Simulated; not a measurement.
# I2O4Sr2Bi2, r2SCAN: a self-consistent calculation at fixed positions

Program: an electronic-structure code (development build), plane waves with its own PAW datasets. The cell is strained, with displaced atoms. It was generated, and needn't be a real material.

## Input

Lengths are in Å, energies in eV and positions fractional. Keys for the starting density, mixing and convergence are left out.

```yaml
crystal:
  lattice:
    - [5.801752, -0.052514, -0.053654]
    - [2.961393, -6.68406, -0.02185]
    - [0.052411, 0.004218, -5.65109]
  atoms:
    - { symbol: I, position: [0.714162, 0.521968, 0.755426] }
    - { symbol: I, position: [0.23026, 0.491669, 0.283936] }
    - { symbol: O, position: [0.219789, 0.995207, 0.990972] }
    - { symbol: O, position: [0.735972, 0.012964, 0.489838] }
    - { symbol: O, position: [0.750794, 0.001159, 0.99432] }
    - { symbol: O, position: [0.242125, 0.002482, 0.491134] }
    - { symbol: Sr, position: [0.403445, 0.175446, 0.731437] }
    - { symbol: Sr, position: [0.579002, 0.804971, 0.269248] }
    - { symbol: Bi, position: [0.090532, 0.858169, 0.758214] }
    - { symbol: Bi, position: [0.915683, 0.165105, 0.240709] }
kpoints:
  mp_grid: { grid: [4, 3, 3], shift: [0.5, 0.0, 0.0] }
magnetization:
  spin_polarized: false
scf:
  occupations: { method: fermi_dirac, width: 0.0507 }
  lower_state_search: "off"
hamiltonian:
  pseudopotentials: { kind: paw }
  xc: r2scan
basis:
  ecutwfc: 500
```

## Result

- Free energy: -49271.3355 eV per cell, -4927.1336 eV per atom (its zero depends on the PAW datasets)
- Energy extrapolated to zero smearing: -49271.3355 eV per cell
- Valence electrons: 108
- k-points at the start of the run: 18
- Spin: not polarised

Electrons near each atom are the smooth valence density's integral over a sphere (radii in Å: I 1.40, O 0.95, Sr 1.40, Bi 1.40). The spheres may overlap, only waves up to 11 Å⁻¹ are summed, and the values aren't ionic charges.

| Atom | Electrons |
|---|---|
| I 1 | 15.18 |
| I 2 | 15.18 |
| O 3 | 5.81 |
| O 4 | 5.69 |
| O 5 | 5.68 |
| O 6 | 5.76 |
| Sr 7 | 8.22 |
| Sr 8 | 8.15 |
| Bi 9 | 12.90 |
| Bi 10 | 12.69 |

Long-wave Fourier components of the smooth valence density, as its integral over the cell times exp(-iG·r), in electrons:

| h k l | d, Å | Re | Im |
|---|---|---|---|
| 0 1 0 | 6.657 | 13.9 | 0.21 |
| 0 0 1 | 5.650 | -3.11 | 0.20 |
| 1 1 0 | 5.353 | 9.40 | -3.24 |
| 1 0 0 | 5.283 | 6.73 | -1.17 |
| 0 1 -1 | 4.311 | 10.2 | -0.99 |
| 0 1 1 | 4.304 | -5.48 | 2.34 |
| 1 1 1 | 3.918 | 13.1 | 0.35 |
| 1 0 1 | 3.893 | -4.31 | -0.79 |
| 1 1 -1 | 3.855 | -5.76 | -5.97 |
| 1 0 -1 | 3.825 | 10.0 | 7.15 |
| 1 2 0 | 3.556 | 10.4 | 0.40 |
| 1 -1 0 | 3.494 | 5.89 | 0.73 |
| 0 2 0 | 3.329 | 27.6 | -2.57 |
| 1 2 1 | 3.023 | -43.9 | 1.68 |

This state isn't known to be the ground state.
